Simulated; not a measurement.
# K2TeBr6, PBE: a self-consistent calculation at fixed positions

Program: an electronic-structure code (development build), plane waves with its own PAW datasets. The cell is strained, with displaced atoms. It was generated, and needn't be a real material.

## Input

Lengths are in Å, energies in eV and positions fractional. Keys for the starting density, mixing and convergence are left out.

```yaml
crystal:
  lattice:
    - [0.085436, 5.448099, 5.603333]
    - [5.683415, 0.096241, 5.592528]
    - [5.518443, 5.272322, 0.261213]
  atoms:
    - { symbol: K, position: [0.229437, 0.248318, 0.246441] }
    - { symbol: K, position: [0.73118, 0.768225, 0.754606] }
    - { symbol: Te, position: [0.974199, 0.009502, 0.009248] }
    - { symbol: Br, position: [0.764383, 0.257314, 0.211423] }
    - { symbol: Br, position: [0.236518, 0.765686, 0.246501] }
    - { symbol: Br, position: [0.263408, 0.742601, 0.773746] }
    - { symbol: Br, position: [0.745737, 0.247853, 0.746656] }
    - { symbol: Br, position: [0.257345, 0.230204, 0.73597] }
    - { symbol: Br, position: [0.741508, 0.760052, 0.246101] }
kpoints:
  mp_grid: { grid: [3, 3, 3], shift: [0.0, 0.5, 0.5] }
magnetization:
  spin_polarized: false
scf:
  occupations: { method: fermi_dirac }
  lower_state_search: "off"
hamiltonian:
  pseudopotentials: { kind: paw }
  xc: pbe
basis:
  ecutwfc: 420
```

## Result

- Free energy: -26763.4023 eV per cell, -2973.7114 eV per atom (its zero depends on the PAW datasets)
- Energy extrapolated to zero smearing: -26763.4022 eV per cell
- Valence electrons: 76
- k-points at the start of the run: 14
- Spin: not polarised

Electrons near each atom are the smooth valence density's integral over a sphere (radii in Å: K 1.40, Te 1.40, Br 1.40). The spheres may overlap, only waves up to 11 Å⁻¹ are summed, and the values aren't ionic charges.

| Atom | Electrons |
|---|---|
| K 1 | 7.77 |
| K 2 | 7.77 |
| Te 3 | 13.93 |
| Br 4 | 6.11 |
| Br 5 | 6.07 |
| Br 6 | 6.04 |
| Br 7 | 6.08 |
| Br 8 | 6.04 |
| Br 9 | 6.06 |

Long-wave Fourier components of the smooth valence density, as its integral over the cell times exp(-iG·r), in electrons:

| h k l | d, Å | Re | Im |
|---|---|---|---|
| 1 1 1 | 6.453 | 14.6 | 0.54 |
| 1 0 0 | 6.327 | 13.3 | 2.02 |
| 0 1 0 | 6.297 | 15.7 | -0.77 |
| 0 0 1 | 6.053 | 15.7 | -0.56 |
| 0 1 1 | 5.553 | 9.64 | -0.53 |
| 1 1 0 | 5.458 | 9.50 | -0.86 |
| 1 0 1 | 5.307 | 9.23 | -0.99 |
| 1 2 1 | 3.985 | 14.9 | -0.72 |
| 2 1 1 | 3.905 | 14.2 | 2.01 |
| 1 -1 0 | 3.868 | 14.3 | 4.26 |
| 1 0 -1 | 3.806 | 14.6 | 5.71 |
| 1 1 2 | 3.806 | 15.0 | 1.31 |
| 0 1 -1 | 3.711 | 14.4 | -0.22 |
| 2 2 1 | 3.373 | 11.2 | 1.50 |

This state isn't known to be the ground state.
